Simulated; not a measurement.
# Si4Ce2Zn2, r2SCAN: a self-consistent calculation at fixed positions

Program: an electronic-structure code (development build), plane waves with its own PAW datasets. The cell is a known structure type with other elements put in, then strained and with its atoms displaced. It was generated, and needn't be a real material.

## Input

Lengths are in Å, energies in eV and positions fractional. Keys for the starting density, mixing and convergence are left out.

```yaml
crystal:
  lattice:
    - [4.241903, -0.017668, 0.01429]
    - [2.158603, -9.005127, -0.053481]
    - [-0.014023, -0.027917, -4.155137]
  atoms:
    - { symbol: Si, position: [0.472534, 0.043285, 0.681096] }
    - { symbol: Si, position: [0.532247, 0.927907, 0.284816] }
    - { symbol: Ce, position: [0.138716, 0.796683, 0.729568] }
    - { symbol: Ce, position: [0.953353, 0.212295, 0.227537] }
    - { symbol: Si, position: [0.371222, 0.370008, 0.781546] }
    - { symbol: Si, position: [0.663744, 0.619233, 0.262905] }
    - { symbol: Zn, position: [0.745961, 0.5032, 0.745919] }
    - { symbol: Zn, position: [0.282851, 0.496856, 0.233721] }
kpoints:
  mp_grid: { grid: [5, 2, 4], shift: [0.0, 0.5, 0.5] }
magnetization:
  spin_polarized: false
scf:
  occupations: { method: fermi_dirac }
  lower_state_search: standard
hamiltonian:
  pseudopotentials: { kind: paw }
  xc: r2scan
basis:
  ecutwfc: 500
```

## Result

- Free energy: -22387.9001 eV per cell, -2798.4875 eV per atom (its zero depends on the PAW datasets)
- Energy extrapolated to zero smearing: -22387.7178 eV per cell
- Valence electrons: 64
- k-points at the start of the run: 20
- Spin: not polarised

Electrons near each atom are the smooth valence density's integral over a sphere (radii in Å: Si 1.40, Ce 1.40, Zn 1.40). The spheres may overlap, only waves up to 11 Å⁻¹ are summed, and the values aren't ionic charges.

| Atom | Electrons |
|---|---|
| Si 1 | 3.67 |
| Si 2 | 3.68 |
| Ce 3 | 9.28 |
| Ce 4 | 9.25 |
| Si 5 | 3.58 |
| Si 6 | 3.63 |
| Zn 7 | 11.79 |
| Zn 8 | 11.81 |

Long-wave Fourier components of the smooth valence density, as its integral over the cell times exp(-iG·r), in electrons:

| h k l | d, Å | Re | Im |
|---|---|---|---|
| 0 1 0 | 8.995 | -15.7 | 0.27 |
| 0 2 0 | 4.498 | 10.6 | 1.41 |
| 0 0 1 | 4.155 | -0.35 | -0.10 |
| 1 1 0 | 4.136 | 7.10 | -3.74 |
| 1 0 0 | 4.121 | 2.18 | -2.82 |
| 0 1 1 | 3.791 | -10.7 | -1.63 |
| 0 1 -1 | 3.753 | 6.46 | -2.43 |
| 1 2 0 | 3.477 | -6.26 | 1.29 |
| 1 -1 0 | 3.449 | -0.45 | 0.49 |
| 0 2 1 | 3.073 | -5.05 | 0.16 |
| 0 2 -1 | 3.032 | 4.70 | -0.54 |
| 0 3 0 | 2.998 | -20.6 | 1.06 |
| 1 0 -1 | 2.940 | 10.8 | -0.69 |
| 1 1 -1 | 2.937 | -8.18 | 0.17 |

This state isn't known to be the ground state.
